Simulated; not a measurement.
# Ba2CuBrO2, HSE06: a self-consistent calculation at fixed positions

Program: an electronic-structure code (development build), plane waves with its own PAW datasets. The cell is strained, with displaced atoms. It was generated, and needn't be a real material.

## Input

Lengths are in Å, energies in eV and positions fractional. Keys for the starting density, mixing and convergence are left out.

```yaml
crystal:
  lattice:
    - [4.269835, -0.004154, 0.007785]
    - [-2.138515, 3.789674, -0.009378]
    - [-2.118284, 1.250102, 9.957685]
  atoms:
    - { symbol: Ba, position: [0.735349, 0.226189, 0.227482] }
    - { symbol: Ba, position: [0.270986, 0.723065, 0.750801] }
    - { symbol: Cu, position: [0.466923, 0.476255, 0.51203] }
    - { symbol: Br, position: [0.987758, 0.016273, 0.985404] }
    - { symbol: O, position: [0.4191, 0.523353, 0.339045] }
    - { symbol: O, position: [0.594846, 0.48487, 0.71693] }
kpoints:
  mp_grid: { grid: [3, 3, 1], shift: [0, 0, 0] }
magnetization:
  spin_polarized: false
scf:
  occupations: { method: fermi_dirac, width: 0.0478 }
hamiltonian:
  pseudopotentials: { kind: paw }
  xc: hse06
basis:
  ecutwfc: 420
```

## Result

The hybrid ran on the mesh above. Its free energy and density were then corrected to a 5×5×2 mesh, by adding the change that a PBE run showed between the two meshes.

- Free energy: -22458.9597 eV per cell, -3743.1600 eV per atom (its zero depends on the PAW datasets)
- Valence electrons: 58
- k-points at the start of the run: 5
- Spin: not polarised

Electrons near each atom are the smooth valence density's integral over a sphere (radii in Å: Ba 1.40, Cu 1.40, Br 1.40, O 0.95). The spheres may overlap, only waves up to 11 Å⁻¹ are summed, and the values aren't ionic charges.

| Atom | Electrons |
|---|---|
| Ba 1 | 7.34 |
| Ba 2 | 7.52 |
| Cu 3 | 18.99 |
| Br 4 | 6.14 |
| O 5 | 5.69 |
| O 6 | 5.69 |

Long-wave Fourier components of the smooth valence density, as its integral over the cell times exp(-iG·r), in electrons:

| h k l | d, Å | Re | Im |
|---|---|---|---|
| 0 0 1 | 9.963 | -15.0 | 2.96 |
| 0 0 2 | 4.982 | 1.70 | -0.49 |
| 0 1 0 | 3.759 | -22.1 | -2.46 |
| 1 -1 -1 | 3.692 | -20.2 | -3.24 |
| 1 0 0 | 3.689 | -21.3 | -2.61 |
| 0 1 1 | 3.669 | 15.3 | -2.02 |
| 1 -1 0 | 3.616 | 18.4 | 3.05 |
| 1 0 -1 | 3.605 | 17.9 | 6.24 |
| 0 1 -1 | 3.382 | 29.3 | 3.85 |
| 1 0 1 | 3.330 | 25.0 | 3.32 |
| 1 -1 -2 | 3.326 | 24.9 | 0.26 |
| 0 0 3 | 3.321 | -5.48 | -0.66 |
| 0 1 2 | 3.195 | -7.09 | -2.32 |
| 1 -1 1 | 3.167 | -10.6 | 0.70 |

This state isn't known to be the ground state.
